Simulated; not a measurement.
# Bi2Sb2O4Br2, a composed functional: a self-consistent calculation at fixed positions

Program: an electronic-structure code (development build), plane waves with its own PAW datasets. The cell is a slab in vacuum. It was generated, and needn't be a real material.

## Input

Lengths are in Å, energies in eV and positions fractional. Keys for the starting density, mixing and convergence are left out.

```yaml
crystal:
  lattice:
    - [9.082515, 0.0, 0.0]
    - [1.886087, -5.58823, 0.0]
    - [0.0, 0.0, 13.685726]
  atoms:
    - { symbol: Bi, position: [0.642057, 0.142423, 0.278387] }
    - { symbol: Bi, position: [0.153482, 0.388484, 0.264071] }
    - { symbol: Sb, position: [0.986507, 0.000404, 0.090041] }
    - { symbol: Sb, position: [0.333071, 0.825801, 0.136635] }
    - { symbol: O, position: [0.182432, 0.139546, 0.114994] }
    - { symbol: O, position: [0.396105, 0.590696, 0.260306] }
    - { symbol: O, position: [0.167506, 0.702239, 0.13473] }
    - { symbol: O, position: [0.364201, 0.029786, 0.266611] }
    - { symbol: Br, position: [0.777043, 0.616765, 0.193814] }
    - { symbol: Br, position: [0.561839, 0.244645, 0.025497] }
kpoints:
  mp_grid: { grid: [2, 3, 1], shift: [0.0, 0.0, 0.0] }
magnetization:
  spin_polarized: false
scf:
  occupations: { method: gaussian, width: 0.2183 }
  lower_state_search: "off"
hamiltonian:
  pseudopotentials: { kind: paw }
  xc: { exchange: b88, correlation: pbe }
basis:
  ecutwfc: 420
```

## Result

- Free energy: -45750.1810 eV per cell, -4575.0181 eV per atom (its zero depends on the PAW datasets)
- Energy extrapolated to zero smearing: -45750.1484 eV per cell
- Valence electrons: 98
- k-points at the start of the run: 4
- Spin: not polarised

Electrons near each atom are the smooth valence density's integral over a sphere (radii in Å: Bi 1.40, Sb 1.40, O 0.95, Br 1.40). The spheres may overlap, only waves up to 11 Å⁻¹ are summed, and the values aren't ionic charges.

| Atom | Electrons |
|---|---|
| Bi 1 | 12.43 |
| Bi 2 | 12.46 |
| Sb 3 | 12.93 |
| Sb 4 | 13.58 |
| O 5 | 5.66 |
| O 6 | 5.43 |
| O 7 | 5.75 |
| O 8 | 5.47 |
| Br 9 | 5.95 |
| Br 10 | 5.93 |

Long-wave Fourier components of the smooth valence density, as its integral over the cell times exp(-iG·r), in electrons:

| h k l | d, Å | Re | Im |
|---|---|---|---|
| 0 0 1 | 13.686 | 34.5 | -74.7 |
| 1 0 0 | 8.606 | -2.38 | -21.0 |
| 1 0 1 | 7.285 | -11.2 | -6.21 |
| 1 0 -1 | 7.285 | 24.6 | -12.9 |
| 0 0 2 | 6.843 | -31.1 | -33.3 |
| 0 1 0 | 5.588 | 15.2 | -4.81 |
| 1 1 0 | 5.571 | 10.3 | 3.17 |
| 1 0 2 | 5.356 | -6.57 | -3.60 |
| 1 0 -2 | 5.356 | 24.0 | 20.0 |
| 0 1 1 | 5.174 | 10.7 | -1.92 |
| 0 1 -1 | 5.174 | 15.9 | 12.4 |
| 1 1 1 | 5.160 | 17.4 | -6.44 |
| 1 1 -1 | 5.160 | 14.5 | -3.17 |
| 0 0 3 | 4.562 | -7.13 | 5.50 |

This state isn't known to be the ground state.
